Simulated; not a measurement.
# Cs2Pd4F10, a composed functional: a self-consistent calculation at fixed positions

Program: an electronic-structure code (development build), plane waves with its own PAW datasets. The cell is strained, with displaced atoms. It was generated, and needn't be a real material.

## Input

Lengths are in Å, energies in eV and positions fractional. Keys for the starting density, mixing and convergence are left out.

```yaml
crystal:
  lattice:
    - [-3.360137, 4.045611, 5.543542]
    - [6.597266, -0.026467, -0.054897]
    - [3.328028, 4.011357, -5.537837]
  atoms:
    - { symbol: Cs, position: [0.64117, 0.395333, 0.862687] }
    - { symbol: Cs, position: [0.368459, 0.614379, 0.128947] }
    - { symbol: Pd, position: [0.000506, 0.001571, 0.992062] }
    - { symbol: Pd, position: [0.507413, 0.001796, 0.500127] }
    - { symbol: Pd, position: [0.005675, 0.005459, 0.49377] }
    - { symbol: Pd, position: [0.005155, 0.511845, 0.500421] }
    - { symbol: F, position: [0.332027, 0.086592, 0.156137] }
    - { symbol: F, position: [0.665185, 0.910615, 0.82713] }
    - { symbol: F, position: [0.044054, 0.348296, 0.815095] }
    - { symbol: F, position: [0.69685, 0.867784, 0.439837] }
    - { symbol: F, position: [0.944467, 0.135676, 0.176758] }
    - { symbol: F, position: [0.330802, 0.642091, 0.547178] }
    - { symbol: F, position: [0.954125, 0.639774, 0.201926] }
    - { symbol: F, position: [0.304922, 0.138205, 0.548611] }
    - { symbol: F, position: [0.046316, 0.862015, 0.825458] }
    - { symbol: F, position: [0.681049, 0.377457, 0.453802] }
kpoints:
  mp_grid: { grid: [3, 3, 3], shift: [0.0, 0.0, 0.5] }
magnetization:
  spin_polarized: false
scf:
  occupations: { method: methfessel_paxton, width: 0.0304 }
  lower_state_search: "off"
hamiltonian:
  pseudopotentials: { kind: paw }
  xc: { exchange: rpw86, correlation: lda }
basis:
  ecutwfc: 420
```

## Result

- Free energy: -48103.1089 eV per cell, -3006.4443 eV per atom (its zero depends on the PAW datasets)
- Energy extrapolated to zero smearing: -48103.1088 eV per cell
- Valence electrons: 160
- k-points at the start of the run: 14
- Spin: not polarised

Electrons near each atom are the smooth valence density's integral over a sphere (radii in Å: Cs 1.40, Pd 1.40, F 0.96). The spheres may overlap, only waves up to 11 Å⁻¹ are summed, and the values aren't ionic charges.

| Atom | Electrons |
|---|---|
| Cs 1 | 6.67 |
| Cs 2 | 6.67 |
| Pd 3 | 17.01 |
| Pd 4 | 16.88 |
| Pd 5 | 17.17 |
| Pd 6 | 17.12 |
| F 7 | 6.64 |
| F 8 | 6.65 |
| F 9 | 6.70 |
| F 10 | 6.67 |
| F 11 | 6.66 |
| F 12 | 6.66 |
| F 13 | 6.70 |
| F 14 | 6.69 |
| F 15 | 6.67 |
| F 16 | 6.66 |

Long-wave Fourier components of the smooth valence density, as its integral over the cell times exp(-iG·r), in electrons:

| h k l | d, Å | Re | Im |
|---|---|---|---|
| 1 0 0 | 6.509 | 31.5 | 0.52 |
| 0 0 1 | 6.501 | -30.9 | 0.10 |
| 1 -1 -1 | 5.702 | 32.6 | 0.17 |
| 0 1 0 | 5.620 | 32.9 | 0.83 |
| 1 0 -1 | 5.513 | 13.0 | -0.25 |
| 1 -1 0 | 5.124 | 2.67 | 0.19 |
| 0 1 1 | 5.084 | 1.88 | -1.04 |
| 1 0 1 | 4.028 | 10.4 | -0.57 |
| 2 -1 -1 | 3.779 | -2.50 | 1.12 |
| 1 -1 -2 | 3.760 | 2.05 | -3.70 |
| 0 1 -1 | 3.728 | 2.27 | -1.51 |
| 1 1 0 | 3.715 | -1.25 | -0.53 |
| 2 0 -1 | 3.345 | -26.8 | 2.08 |
| 1 0 -2 | 3.342 | 27.7 | -6.00 |

This state isn't known to be the ground state.
